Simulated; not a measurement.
# RbAuBr6, a composed functional: a self-consistent calculation at fixed positions

Program: an electronic-structure code (development build), plane waves with its own PAW datasets. The cell is a known structure type with other elements put in, at an estimated volume. It was generated, and needn't be a real material.

## Input

Lengths are in Å, energies in eV and positions fractional. Keys for the starting density, mixing and convergence are left out.

```yaml
crystal:
  lattice:
    - [4.761038, 2.748788, 3.097381]
    - [-4.761038, 2.748788, 3.097381]
    - [0.0, -5.497577, 3.097381]
  atoms:
    - { symbol: Rb, position: [0.5, 0.5001, 0.5] }
    - { symbol: Au, position: [0.0, 0.0, 0.0] }
    - { symbol: Br, position: [0.2787, 0.2787, 0.9493] }
    - { symbol: Br, position: [0.9493, 0.2787, 0.2787] }
    - { symbol: Br, position: [0.2787, 0.9493, 0.2787] }
    - { symbol: Br, position: [0.0507, 0.7213, 0.7213] }
    - { symbol: Br, position: [0.7213, 0.7213, 0.0507] }
    - { symbol: Br, position: [0.7213, 0.0507, 0.7213] }
kpoints:
  mp_grid: { grid: [2, 2, 2], shift: [0, 0, 0] }
magnetization:
  spin_polarized: false
scf:
  occupations: { method: fermi_dirac }
hamiltonian:
  pseudopotentials: { kind: paw }
  xc:
    exchange: pbe
    correlation: pbe
    exx: { coeff: 0.249, omega: 0.193 }
basis:
  ecutwfc: 420
```

## Result

The hybrid ran on the mesh above. Its free energy and density were then corrected to a 3×3×3 mesh, by adding the change that a PBE run showed between the two meshes.

- Free energy: -33134.1551 eV per cell, -4141.7694 eV per atom (its zero depends on the PAW datasets)
- Valence electrons: 70
- k-points at the start of the run: 6
- Spin: not polarised

Electrons near each atom are the smooth valence density's integral over a sphere (radii in Å: Rb 1.40, Au 1.40, Br 1.40). The spheres may overlap, only waves up to 11 Å⁻¹ are summed, and the values aren't ionic charges.

| Atom | Electrons |
|---|---|
| Rb 1 | 7.45 |
| Au 2 | 18.25 |
| Br 3 | 6.13 |
| Br 4 | 6.13 |
| Br 5 | 6.13 |
| Br 6 | 6.13 |
| Br 7 | 6.13 |
| Br 8 | 6.13 |

Long-wave Fourier components of the smooth valence density, as its integral over the cell times exp(-iG·r), in electrons:

| h k l | d, Å | Re | Im |
|---|---|---|---|
| 0 0 1 | 6.168 | 16.2 | 0.00 |
| 1 0 0 | 6.168 | 16.2 | 0.00 |
| 0 1 0 | 6.168 | 16.2 | 0.00 |
| 1 0 -1 | 4.761 | 21.8 | 0.00 |
| 1 -1 0 | 4.761 | 21.8 | 0.00 |
| 0 1 -1 | 4.761 | 21.8 | 0.00 |
| 1 1 0 | 4.048 | 13.9 | 0.00 |
| 0 1 1 | 4.048 | 13.9 | 0.00 |
| 1 0 1 | 4.048 | 13.9 | 0.00 |
| 1 -1 -1 | 3.769 | 16.7 | 0.00 |
| 1 1 -1 | 3.769 | 16.7 | 0.00 |
| 1 -1 1 | 3.769 | 16.7 | 0.00 |
| 1 1 1 | 3.097 | -10.6 | 0.00 |
| 0 0 2 | 3.084 | 9.47 | 0.00 |

This state isn't known to be the ground state.
